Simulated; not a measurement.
# Cs3I9Sb2, LDA: a self-consistent calculation at fixed positions

Program: an electronic-structure code (development build), plane waves with its own PAW datasets. The cell matches entry 1537132 of the Crystallography Open Database, at 1.039 times its volume per atom.

## Input

Lengths are in Å, energies in eV and positions fractional. Keys for the starting density, mixing and convergence are left out.

```yaml
crystal:
  lattice:
    - [8.56906112, 0.0, 0.0]
    - [-4.28453056, 7.42101964, 0.0]
    - [0.0, 0.0, 10.53204462]
  atoms:
    - { symbol: Cs, position: [0.6667, 0.3333, 0.672] }
    - { symbol: Cs, position: [0.3333, 0.6667, 0.328] }
    - { symbol: Cs, position: [0.0, 0.0, 0.0] }
    - { symbol: I, position: [0.5, 0.5, 0.0] }
    - { symbol: I, position: [0.5, 0.0, 0.0] }
    - { symbol: I, position: [0.0, 0.5, 0.0] }
    - { symbol: Sb, position: [0.6667, 0.3333, 0.196] }
    - { symbol: Sb, position: [0.3333, 0.6667, 0.804] }
    - { symbol: I, position: [0.149, 0.851, 0.646] }
    - { symbol: I, position: [0.149, 0.298, 0.646] }
    - { symbol: I, position: [0.702, 0.851, 0.646] }
    - { symbol: I, position: [0.851, 0.149, 0.354] }
    - { symbol: I, position: [0.298, 0.149, 0.354] }
    - { symbol: I, position: [0.851, 0.702, 0.354] }
kpoints:
  mp_grid: { grid: [3, 3, 2], shift: [0.0, 0.0, 0.5] }
magnetization:
  spin_polarized: false
scf:
  occupations: { method: methfessel_paxton, width: 0.0493 }
  lower_state_search: "off"
hamiltonian:
  pseudopotentials: { kind: paw }
  xc: lda
basis:
  ecutwfc: 420
```

## Result

- Free energy: -95399.3295 eV per cell, -6814.2378 eV per atom (its zero depends on the PAW datasets)
- Energy extrapolated to zero smearing: -95399.3295 eV per cell
- Valence electrons: 210
- k-points at the start of the run: 6
- Spin: not polarised

Electrons near each atom are the smooth valence density's integral over a sphere (radii in Å: Cs 1.40, I 1.40, Sb 1.40). The spheres may overlap, only waves up to 11 Å⁻¹ are summed, and the values aren't ionic charges.

| Atom | Electrons |
|---|---|
| Cs 1 | 6.64 |
| Cs 2 | 6.64 |
| Cs 3 | 6.64 |
| I 4 | 15.05 |
| I 5 | 15.05 |
| I 6 | 15.05 |
| Sb 7 | 12.71 |
| Sb 8 | 12.71 |
| I 9 | 15.02 |
| I 10 | 15.02 |
| I 11 | 15.02 |
| I 12 | 15.02 |
| I 13 | 15.02 |
| I 14 | 15.02 |

Long-wave Fourier components of the smooth valence density, as its integral over the cell times exp(-iG·r), in electrons:

| h k l | d, Å | Re | Im |
|---|---|---|---|
| 0 0 1 | 10.532 | -0.66 | 0.00 |
| 1 -1 0 | 7.421 | -1.37 | 0.00 |
| 1 0 0 | 7.421 | -1.35 | 0.00 |
| 0 1 0 | 7.421 | -1.35 | 0.00 |
| 1 -1 1 | 6.066 | -51.2 | 0.00 |
| 1 -1 -1 | 6.066 | 0.83 | 0.00 |
| 1 0 1 | 6.066 | 0.84 | 0.00 |
| 1 0 -1 | 6.066 | -51.2 | 0.00 |
| 0 1 1 | 6.066 | -51.2 | 0.00 |
| 0 1 -1 | 6.066 | 0.84 | 0.00 |
| 0 0 2 | 5.266 | 0.64 | 0.00 |
| 1 -1 2 | 4.295 | -5.42 | 0.00 |
| 1 -1 -2 | 4.295 | 0.07 | 0.00 |
| 1 0 2 | 4.295 | 0.06 | 0.00 |

This state isn't known to be the ground state.
